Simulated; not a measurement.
# Se2Bi2Mg2, r2SCAN: a self-consistent calculation at fixed positions

Program: an electronic-structure code (development build), plane waves with its own PAW datasets. The cell is a known structure type with other elements put in, at an estimated volume. It was generated, and needn't be a real material.

## Input

Lengths are in Å, energies in eV and positions fractional. Keys for the starting density, mixing and convergence are left out.

```yaml
crystal:
  lattice:
    - [4.345732, 0.0, 0.0]
    - [0.0, 4.345732, 0.0]
    - [0.0, 0.0, 7.228755]
  atoms:
    - { symbol: Se, position: [0.25, 0.25, 0.723] }
    - { symbol: Se, position: [0.75, 0.75, 0.277] }
    - { symbol: Bi, position: [0.25, 0.25, 0.151] }
    - { symbol: Bi, position: [0.75, 0.75, 0.849] }
    - { symbol: Mg, position: [0.75, 0.25, 0.5] }
    - { symbol: Mg, position: [0.25, 0.75, 0.5] }
kpoints:
  mp_grid: { grid: [4, 4, 3], shift: [0.5, 0.5, 0.0] }
magnetization:
  spin_polarized: false
scf:
  occupations: { method: fermi_dirac }
  lower_state_search: "off"
hamiltonian:
  pseudopotentials: { kind: paw }
  xc: r2scan
basis:
  ecutwfc: 500
```

## Result

- Free energy: -39632.0246 eV per cell, -6605.3374 eV per atom (its zero depends on the PAW datasets)
- Energy extrapolated to zero smearing: -39631.9900 eV per cell
- Valence electrons: 82
- k-points at the start of the run: 6
- Spin: not polarised

Electrons near each atom are the smooth valence density's integral over a sphere (radii in Å: Se 1.40, Bi 1.40, Mg 1.40). The spheres may overlap, only waves up to 11 Å⁻¹ are summed, and the values aren't ionic charges.

| Atom | Electrons |
|---|---|
| Se 1 | 15.09 |
| Se 2 | 15.09 |
| Bi 3 | 12.78 |
| Bi 4 | 12.78 |
| Mg 5 | 8.99 |
| Mg 6 | 8.99 |

Long-wave Fourier components of the smooth valence density, as its integral over the cell times exp(-iG·r), in electrons:

| h k l | d, Å | Re | Im |
|---|---|---|---|
| 0 0 1 | 7.229 | -7.97 | 0.00 |
| 0 1 1 | 3.724 | 8.56 | 0.00 |
| 0 1 -1 | 3.724 | -8.56 | 0.00 |
| 1 0 1 | 3.724 | 8.56 | 0.00 |
| 1 0 -1 | 3.724 | -8.56 | 0.00 |
| 0 0 2 | 3.614 | -13.6 | 0.00 |
| 1 1 0 | 3.073 | -24.1 | 0.00 |
| 1 -1 0 | 3.073 | 24.1 | 0.00 |
| 1 1 1 | 2.828 | -18.7 | 0.00 |
| 1 1 -1 | 2.828 | -18.7 | 0.00 |
| 1 -1 1 | 2.828 | 18.7 | 0.00 |
| 1 -1 -1 | 2.828 | 18.7 | 0.00 |
| 0 1 2 | 2.779 | -20.6 | 0.00 |
| 0 1 -2 | 2.779 | 20.6 | 0.00 |

This state isn't known to be the ground state.
